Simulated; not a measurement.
# Cl12Ru4, PBE: a self-consistent calculation at fixed positions

Program: an electronic-structure code (development build), plane waves with its own PAW datasets. The cell is strained, with displaced atoms. It was generated, and needn't be a real material.

## Input

Lengths are in Å, energies in eV and positions fractional. Keys for the starting density, mixing and convergence are left out.

```yaml
crystal:
  lattice:
    - [10.39069, -0.195283, -0.240986]
    - [-0.104029, 5.741019, 0.056492]
    - [-0.139134, 0.061226, 5.826409]
  atoms:
    - { symbol: Cl, position: [0.600669, 0.290945, 0.605376] }
    - { symbol: Cl, position: [0.895936, 0.222246, 0.585435] }
    - { symbol: Cl, position: [0.092992, 0.770684, 0.37947] }
    - { symbol: Cl, position: [0.395218, 0.760592, 0.385883] }
    - { symbol: Ru, position: [0.256697, 0.009141, 0.26862] }
    - { symbol: Ru, position: [0.249705, 0.451093, 0.226355] }
    - { symbol: Ru, position: [0.767571, 0.017603, 0.758295] }
    - { symbol: Ru, position: [0.751227, 0.514151, 0.736718] }
    - { symbol: Cl, position: [0.402143, 0.236998, 0.121082] }
    - { symbol: Cl, position: [0.088148, 0.237571, 0.086941] }
    - { symbol: Cl, position: [0.909585, 0.776229, 0.904659] }
    - { symbol: Cl, position: [0.592062, 0.77711, 0.902806] }
    - { symbol: Cl, position: [0.245492, 0.252408, 0.57009] }
    - { symbol: Cl, position: [0.738712, 0.763017, 0.452823] }
    - { symbol: Cl, position: [0.260268, 0.743537, 0.954376] }
    - { symbol: Cl, position: [0.773332, 0.264869, 0.042587] }
kpoints:
  mp_grid: { grid: [2, 3, 3], shift: [0.5, 0.0, 0.0] }
magnetization:
  spin_polarized: false
scf:
  occupations: { method: fermi_dirac }
  lower_state_search: "off"
hamiltonian:
  pseudopotentials: { kind: paw }
  xc: pbe
basis:
  ecutwfc: 420
```

## Result

- Free energy: -36473.4715 eV per cell, -2279.5920 eV per atom (its zero depends on the PAW datasets)
- Energy extrapolated to zero smearing: -36473.2867 eV per cell
- Valence electrons: 148
- k-points at the start of the run: 9
- Spin: not polarised

Electrons near each atom are the smooth valence density's integral over a sphere (radii in Å: Cl 1.28, Ru 1.40). The spheres may overlap, only waves up to 11 Å⁻¹ are summed, and the values aren't ionic charges.

| Atom | Electrons |
|---|---|
| Cl 1 | 6.41 |
| Cl 2 | 6.50 |
| Cl 3 | 6.27 |
| Cl 4 | 6.40 |
| Ru 5 | 15.80 |
| Ru 6 | 15.61 |
| Ru 7 | 15.85 |
| Ru 8 | 15.62 |
| Cl 9 | 6.51 |
| Cl 10 | 6.36 |
| Cl 11 | 6.37 |
| Cl 12 | 6.20 |
| Cl 13 | 6.33 |
| Cl 14 | 6.42 |
| Cl 15 | 6.30 |
| Cl 16 | 6.42 |

Long-wave Fourier components of the smooth valence density, as the integral over the cell of the density times exp(-iG·r), in electrons:

| h k l | d, Å | Re | Im |
|---|---|---|---|
| 1 0 0 | 10.377 | 1.89 | -0.02 |
| 0 0 1 | 5.821 | 0.90 | -0.55 |
| 0 1 0 | 5.737 | 3.71 | -4.99 |
| 2 0 0 | 5.189 | -58.5 | 5.79 |
| 1 0 -1 | 5.181 | 61.7 | -3.40 |
| 1 -1 0 | 5.100 | 6.48 | 0.94 |
| 1 0 1 | 4.979 | -58.3 | 0.13 |
| 1 1 0 | 4.946 | -0.80 | -2.54 |
| 0 1 1 | 4.126 | -3.62 | -1.15 |
| 0 1 -1 | 4.048 | 1.74 | 1.24 |
| 2 0 -1 | 3.966 | 1.91 | 2.86 |
| 2 -1 0 | 3.919 | -0.40 | -0.13 |
| 1 -1 -1 | 3.914 | 0.04 | 6.87 |
| 2 0 1 | 3.787 | 1.19 | 0.54 |

This state isn't known to be the ground state.
